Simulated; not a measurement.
# Ni2O8W2F, r2SCAN: a self-consistent calculation at fixed positions

Program: an electronic-structure code (development build), plane waves with its own PAW datasets. The cell is a crystal's, with a point defect. It was generated, and needn't be a real material.

## Input

Lengths are in Å, energies in eV and positions fractional. Keys for the starting density, mixing and convergence are left out.

```yaml
crystal:
  lattice:
    - [4.676525, -0.079829, -0.140281]
    - [-0.098252, 5.883939, -0.071469]
    - [-0.152277, -0.061907, 5.148619]
  atoms:
    - { symbol: Ni, position: [0.501515, 0.664752, 0.241012], spin: 2.0 }
    - { symbol: Ni, position: [0.513673, 0.337842, 0.761847], spin: -2.0 }
    - { symbol: O, position: [0.203969, 0.111388, 0.901752] }
    - { symbol: O, position: [0.790049, 0.096195, 0.577742] }
    - { symbol: O, position: [0.777359, 0.882046, 0.071739] }
    - { symbol: O, position: [0.231811, 0.886417, 0.393056] }
    - { symbol: O, position: [0.266149, 0.369807, 0.398139] }
    - { symbol: O, position: [0.743818, 0.380271, 0.11327] }
    - { symbol: O, position: [0.731382, 0.6128, 0.595551] }
    - { symbol: O, position: [0.272216, 0.625338, 0.896159] }
    - { symbol: W, position: [0.009032, 0.181962, 0.260425], spin: 1.0 }
    - { symbol: W, position: [0.99991, 0.826772, 0.750784], spin: -1.0 }
    - { symbol: F, position: [0.499917, 0.036719, 0.023771] }
kpoints:
  mp_grid: { grid: [4, 3, 4], shift: [0.0, 0.0, 0.0] }
magnetization:
  spin_polarized: true
scf:
  occupations: { method: methfessel_paxton, width: 0.035 }
hamiltonian:
  pseudopotentials: { kind: paw }
  xc: r2scan
total_charge: 1
basis:
  ecutwfc: 500
```

## Result

- Free energy: -37848.2618 eV per cell, -2911.4048 eV per atom (its zero depends on the PAW datasets)
- Energy extrapolated to zero smearing: -37848.2618 eV per cell
- Valence electrons: 118
- k-points at the start of the run: 26
- Spin: collinear
- Total spin moment of the cell: about 0.0 μB

Electrons near each atom are the smooth valence density's integral over a sphere (radii in Å: Ni 1.38, O 0.95, W 1.40, F 0.96). The spheres may overlap, only waves up to 11 Å⁻¹ are summed, and the values aren't ionic charges. The spin moments are the program's own, from other spheres that don't overlap.

| Atom | Electrons | Spin moment, μB |
|---|---|---|
| Ni 1 | 17.34 | 1.65 |
| Ni 2 | 17.16 | -1.68 |
| O 3 | 5.75 | -0.02 |
| O 4 | 5.68 | -0.03 |
| O 5 | 5.72 | 0.03 |
| O 6 | 5.63 | 0.03 |
| O 7 | 5.82 | 0.00 |
| O 8 | 5.71 | -0.02 |
| O 9 | 5.69 | 0.00 |
| O 10 | 5.68 | 0.00 |
| W 11 | 13.06 | 0.01 |
| W 12 | 12.71 | 0.01 |
| F 13 | 6.73 | 0.00 |

Long-wave Fourier components of the smooth valence density, as its integral over the cell times exp(-iG·r), in electrons:

| h k l | d, Å | Re | Im |
|---|---|---|---|
| 0 1 0 | 5.880 | 0.32 | -1.16 |
| 0 0 1 | 5.141 | 7.37 | -1.46 |
| 1 0 0 | 4.668 | -14.9 | 1.00 |
| 0 1 -1 | 3.920 | -2.89 | 0.17 |
| 0 1 1 | 3.822 | 11.8 | -0.49 |
| 1 -1 0 | 3.720 | 21.1 | -1.20 |
| 1 1 0 | 3.596 | 21.3 | -1.37 |
| 1 0 -1 | 3.564 | -5.86 | -1.24 |
| 1 0 1 | 3.357 | -8.82 | 1.27 |
| 1 -1 -1 | 3.060 | -38.2 | -2.98 |
| 1 1 -1 | 3.036 | 30.4 | -0.93 |
| 1 -1 1 | 2.969 | 27.7 | -0.29 |
| 0 2 0 | 2.940 | -12.3 | -1.30 |
| 1 1 1 | 2.864 | -36.2 | 4.34 |

This state isn't known to be the ground state.
